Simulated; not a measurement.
# Na3SO4F, LDA: a self-consistent calculation at fixed positions

Program: an electronic-structure code (development build), plane waves with its own PAW datasets. The cell is a known structure type with other elements put in, at an estimated volume, with no exact symmetry. It was generated, and needn't be a real material.

## Input

Lengths are in Å, energies in eV and positions fractional. Keys for the starting density, mixing and convergence are left out.

```yaml
crystal:
  lattice:
    - [4.9470187, 0.12573204, -0.04048803]
    - [-0.02972306, 4.80743961, 0.10994322]
    - [-0.19991585, -0.0513709, 4.65023493]
  atoms:
    - { symbol: Na, position: [0.533677, 0.498265, 0.992966] }
    - { symbol: Na, position: [0.997771, 0.50552, 0.476183] }
    - { symbol: Na, position: [0.474117, 0.017193, 0.498078] }
    - { symbol: S, position: [0.493434, 0.500619, 0.527694] }
    - { symbol: O, position: [0.325291, 0.328085, 0.313359] }
    - { symbol: O, position: [0.666576, 0.667235, 0.332505] }
    - { symbol: O, position: [0.330102, 0.699871, 0.663934] }
    - { symbol: O, position: [0.656401, 0.323723, 0.668114] }
    - { symbol: F, position: [0.987702, 0.00779, 0.998615] }
kpoints:
  mp_grid: { grid: [4, 4, 4], shift: [0.0, 0.0, 0.0] }
magnetization:
  spin_polarized: false
scf:
  occupations: { method: cold, width: 0.1659 }
  lower_state_search: "off"
hamiltonian:
  pseudopotentials: { kind: paw }
  xc: lda
basis:
  ecutwfc: 420
```

## Result

- Free energy: -8280.5065 eV per cell, -920.0563 eV per atom (its zero depends on the PAW datasets)
- Energy extrapolated to zero smearing: -8280.5065 eV per cell
- Valence electrons: 64
- k-points at the start of the run: 36
- Spin: not polarised

Electrons near each atom are the smooth valence density's integral over a sphere (radii in Å: Na 1.40, S 1.32, O 0.95, F 0.96). The spheres may overlap, only waves up to 11 Å⁻¹ are summed, and the values aren't ionic charges.

| Atom | Electrons |
|---|---|
| Na 1 | 9.82 |
| Na 2 | 9.27 |
| Na 3 | 9.87 |
| S 4 | 11.45 |
| O 5 | 5.98 |
| O 6 | 6.02 |
| O 7 | 6.09 |
| O 8 | 6.30 |
| F 9 | 6.60 |

Long-wave Fourier components of the smooth valence density, as its integral over the cell times exp(-iG·r), in electrons:

| h k l | d, Å | Re | Im |
|---|---|---|---|
| 1 0 0 | 4.941 | -15.7 | 0.45 |
| 0 1 0 | 4.808 | -14.4 | -0.69 |
| 0 0 1 | 4.648 | -15.0 | -0.68 |
| 1 1 0 | 3.480 | 6.09 | -1.87 |
| 1 0 -1 | 3.476 | 6.85 | 4.75 |
| 1 -1 0 | 3.412 | 5.90 | -3.43 |
| 0 1 1 | 3.364 | 5.12 | 0.77 |
| 0 1 -1 | 3.320 | 5.88 | -1.80 |
| 1 0 1 | 3.302 | 6.02 | 1.00 |
| 1 1 -1 | 2.822 | 20.1 | -13.7 |
| 1 -1 -1 | 2.812 | 20.3 | 11.9 |
| 1 1 1 | 2.751 | 20.5 | 12.8 |
| 1 -1 1 | 2.694 | 21.3 | -8.71 |
| 2 0 0 | 2.471 | 16.1 | -0.10 |

This state isn't known to be the ground state.
